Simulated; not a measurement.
# CdNi3N, LDA: a self-consistent calculation at fixed positions

Program: an electronic-structure code (development build), plane waves with its own PAW datasets. The cell is strained, with displaced atoms. It was generated, and needn't be a real material.

## Input

Lengths are in Å, energies in eV and positions fractional. Keys for the starting density, mixing and convergence are left out.

```yaml
crystal:
  lattice:
    - [3.721757, 0.051014, 0.053709]
    - [0.051014, 3.94189, 0.009743]
    - [0.053709, 0.009743, 3.911033]
  atoms:
    - { symbol: Cd, position: [0.018388, 0.988616, 0.017741] }
    - { symbol: Ni, position: [0.0032, 0.523524, 0.516506] }
    - { symbol: Ni, position: [0.487881, 0.032299, 0.436842] }
    - { symbol: Ni, position: [0.47794, 0.481914, 0.977381] }
    - { symbol: "N", position: [0.516126, 0.512544, 0.538801] }
kpoints:
  mp_grid: { grid: [5, 5, 5], shift: [0.5, 0.5, 0.5] }
magnetization:
  spin_polarized: false
scf:
  occupations: { method: fermi_dirac, width: 0.0186 }
  lower_state_search: "off"
hamiltonian:
  pseudopotentials: { kind: paw }
  xc: lda
basis:
  ecutwfc: 420
```

## Result

- Free energy: -25811.9358 eV per cell, -5162.3872 eV per atom (its zero depends on the PAW datasets)
- Energy extrapolated to zero smearing: -25811.9328 eV per cell
- Valence electrons: 79
- k-points at the start of the run: 63
- Spin: not polarised

Electrons near each atom are the smooth valence density's integral over a sphere (radii in Å: Cd 1.40, Ni 1.38, N 1.02). The spheres may overlap, only waves up to 11 Å⁻¹ are summed, and the values aren't ionic charges.

| Atom | Electrons |
|---|---|
| Cd 1 | 19.02 |
| Ni 2 | 18.31 |
| Ni 3 | 18.00 |
| Ni 4 | 18.31 |
| N 5 | 5.11 |

Long-wave Fourier components of the smooth valence density, as its integral over the cell times exp(-iG·r), in electrons:

| h k l | d, Å | Re | Im |
|---|---|---|---|
| 0 1 0 | 3.941 | -3.44 | -1.13 |
| 0 0 1 | 3.910 | -2.26 | -2.95 |
| 1 0 0 | 3.720 | -3.29 | -4.87 |
| 0 1 1 | 2.782 | 2.75 | -10.7 |
| 0 1 -1 | 2.769 | 4.68 | 10.1 |
| 1 1 0 | 2.742 | 2.39 | 5.96 |
| 1 0 1 | 2.733 | 1.26 | 0.02 |
| 1 -1 0 | 2.670 | 2.81 | -7.24 |
| 1 0 -1 | 2.658 | 1.78 | -4.68 |
| 1 1 1 | 2.270 | 41.1 | 3.84 |
| 1 -1 1 | 2.223 | 39.0 | 6.91 |
| 1 1 -1 | 2.220 | 40.4 | -4.65 |
| 1 -1 -1 | 2.187 | 41.2 | -1.36 |
| 0 2 0 | 1.970 | 40.4 | -3.83 |

This state isn't known to be the ground state.
